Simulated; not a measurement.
# Ag5Mg5As5, r2SCAN: a self-consistent calculation at fixed positions

Program: an electronic-structure code (development build), plane waves with its own PAW datasets. The cell is a slab in vacuum. It was generated, and needn't be a real material.

## Input

Lengths are in Å, energies in eV and positions fractional. Keys for the starting density, mixing and convergence are left out.

```yaml
crystal:
  lattice:
    - [4.314476, 0.0, 0.0]
    - [-2.163796, 3.786027, 0.0]
    - [0.0, 0.0, 32.9199245]
  atoms:
    - { symbol: Ag, position: [0.415215, 0.596316, 0.28921073] }
    - { symbol: Ag, position: [0.706445, 0.230009, 0.394786] }
    - { symbol: Ag, position: [0.035829, 0.894659, 0.49626072] }
    - { symbol: Ag, position: [0.331661, 0.549503, 0.6081607] }
    - { symbol: Ag, position: [0.620361, 0.193099, 0.71245957] }
    - { symbol: Mg, position: [0.089492, 0.937904, 0.25820229] }
    - { symbol: Mg, position: [0.402171, 0.618432, 0.36429561] }
    - { symbol: Mg, position: [0.696083, 0.230093, 0.47267594] }
    - { symbol: Mg, position: [0.001689, 0.876478, 0.57725651] }
    - { symbol: Mg, position: [0.282842, 0.543893, 0.68792386] }
    - { symbol: As, position: [0.709923, 0.201367, 0.30865676] }
    - { symbol: As, position: [0.049722, 0.919238, 0.41929307] }
    - { symbol: As, position: [0.342109, 0.552576, 0.52817155] }
    - { symbol: As, position: [0.628632, 0.178838, 0.62954441] }
    - { symbol: As, position: [0.976065, 0.906545, 0.74179771] }
kpoints:
  mp_grid: { grid: [5, 5, 1], shift: [0.5, 0.0, 0.0] }
magnetization:
  spin_polarized: false
scf:
  occupations: { method: gaussian, width: 0.2562 }
  lower_state_search: "off"
hamiltonian:
  pseudopotentials: { kind: paw }
  xc: r2scan
efield:
  axis: 3
  dipole_correction: true
basis:
  ecutwfc: 500
```

## Result

- Free energy: -71975.2837 eV per cell, -4798.3522 eV per atom (its zero depends on the PAW datasets)
- Energy extrapolated to zero smearing: -71975.1854 eV per cell
- Valence electrons: 220
- k-points at the start of the run: 13
- Spin: not polarised

Electrons near each atom are the smooth valence density's integral over a sphere (radii in Å: Ag 1.40, Mg 1.40, As 1.40). The spheres may overlap, only waves up to 11 Å⁻¹ are summed, and the values aren't ionic charges.

| Atom | Electrons |
|---|---|
| Ag 1 | 18.39 |
| Ag 2 | 18.35 |
| Ag 3 | 18.37 |
| Ag 4 | 18.39 |
| Ag 5 | 18.25 |
| Mg 6 | 8.83 |
| Mg 7 | 9.01 |
| Mg 8 | 9.00 |
| Mg 9 | 8.93 |
| Mg 10 | 8.98 |
| As 11 | 14.20 |
| As 12 | 14.19 |
| As 13 | 14.12 |
| As 14 | 14.15 |
| As 15 | 13.87 |

Long-wave Fourier components of the smooth valence density, as its integral over the cell times exp(-iG·r), in electrons:

| h k l | d, Å | Re | Im |
|---|---|---|---|
| 0 0 1 | 32.920 | -131 | 1.82 |
| 0 0 2 | 16.460 | -14.0 | 1.22 |
| 0 0 3 | 10.973 | 43.5 | -2.48 |
| 0 0 4 | 8.230 | 15.9 | -1.51 |
| 0 0 5 | 6.584 | -27.4 | 1.10 |
| 0 0 6 | 5.487 | -20.6 | 6.88 |
| 0 0 7 | 4.703 | 28.0 | -8.01 |
| 0 0 8 | 4.115 | 29.6 | -5.35 |
| 0 1 0 | 3.786 | 10.2 | -4.00 |
| 0 1 1 | 3.761 | 0.59 | 3.01 |
| 0 1 -1 | 3.761 | -7.20 | -1.60 |
| 1 -1 0 | 3.752 | -7.11 | 4.50 |
| 1 0 0 | 3.746 | -11.0 | -0.24 |
| 1 -1 1 | 3.727 | 9.46 | -2.73 |

This state isn't known to be the ground state.
